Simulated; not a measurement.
# H4Be2Ti4, LDA +U: a self-consistent calculation at fixed positions

Program: an electronic-structure code (development build), plane waves with its own PAW datasets. The cell is a known structure type with other elements put in, at an estimated volume. It was generated, and needn't be a real material.

## Input

Lengths are in Å, energies in eV and positions fractional. Keys for the starting density, mixing and convergence are left out.

```yaml
crystal:
  lattice:
    - [1.88145555, 3.25877407, 0.0]
    - [-3.7629111, 6.51754815, 0.0]
    - [0.0, 0.0, 4.07076614]
  atoms:
    - { symbol: H, position: [0.3333, 0.1667, 0.1232], spin: 0.0 }
    - { symbol: H, position: [0.3333, 0.6667, 0.1232], spin: 0.0 }
    - { symbol: H, position: [0.6667, 0.3333, 0.8768], spin: 0.0 }
    - { symbol: H, position: [0.6667, 0.8333, 0.8768], spin: 0.0 }
    - { symbol: Be, position: [0.0, 0.0, 0.0], spin: 0.0 }
    - { symbol: Be, position: [0.0, 0.5, 0.0], spin: 0.0 }
    - { symbol: Ti, position: [0.3333, 0.1667, 0.468], spin: 1.0 }
    - { symbol: Ti, position: [0.3333, 0.6667, 0.468], spin: -1.0 }
    - { symbol: Ti, position: [0.6667, 0.3333, 0.532], spin: 1.0 }
    - { symbol: Ti, position: [0.6667, 0.8333, 0.532], spin: -1.0 }
kpoints:
  mp_grid: { grid: [6, 3, 5], shift: [0.0, 0.5, 0.5] }
magnetization:
  spin_polarized: true
scf:
  occupations: { method: fermi_dirac }
hamiltonian:
  pseudopotentials: { kind: paw }
  xc: lda
  hubbard:
    projectors: all-electron-ortho-atomic
    sites: [{ species: Ti, l: d, u: 7.7, j: 0.71 }]
basis:
  ecutwfc: 420
```

## Result

- Free energy: -10001.6118 eV per cell, -1000.1612 eV per atom (its zero depends on the PAW datasets)
- Energy extrapolated to zero smearing: -10001.6112 eV per cell
- Valence electrons: 56
- k-points at the start of the run: 46 (the crystal's symmetry wasn't imposed)
- Spin: collinear
- Total spin moment of the cell: about 0.0 μB

Electrons near each atom are the smooth valence density's integral over a sphere (radii in Å: H 0.66, Be 1.31, Ti 1.40). The spheres may overlap, only waves up to 11 Å⁻¹ are summed, and the values aren't ionic charges. The spin moments are the program's own, from other spheres that don't overlap.

| Atom | Electrons | Spin moment, μB |
|---|---|---|
| H 1 | 0.79 | -0.02 |
| H 2 | 0.79 | -0.02 |
| H 3 | 0.79 | 0.02 |
| H 4 | 0.79 | 0.02 |
| Be 5 | 1.43 | 0.00 |
| Be 6 | 1.43 | 0.00 |
| Ti 7 | 11.94 | 0.78 |
| Ti 8 | 11.94 | 0.78 |
| Ti 9 | 11.94 | -0.78 |
| Ti 10 | 11.94 | -0.78 |

Long-wave Fourier components of the smooth valence density, as its integral over the cell times exp(-iG·r), in electrons:

| h k l | d, Å | Re | Im |
|---|---|---|---|
| 0 0 1 | 4.071 | -31.0 | 0.00 |
| 0 2 0 | 3.259 | -16.1 | 0.00 |
| 1 0 0 | 3.259 | -16.1 | 0.00 |
| 1 2 0 | 3.259 | -16.1 | 0.00 |
| 0 2 1 | 2.544 | 5.99 | 0.00 |
| 0 2 -1 | 2.544 | 18.4 | 0.00 |
| 1 0 1 | 2.544 | 5.97 | 0.00 |
| 1 0 -1 | 2.544 | 18.3 | 0.00 |
| 1 2 1 | 2.544 | 18.3 | 0.00 |
| 1 2 -1 | 2.544 | 5.97 | 0.00 |
| 0 0 2 | 2.035 | 18.5 | 0.00 |
| 1 -2 0 | 1.881 | 20.1 | 0.00 |
| 1 4 0 | 1.881 | 20.1 | 0.00 |
| 2 2 0 | 1.881 | 20.1 | 0.00 |

This state isn't known to be the ground state.
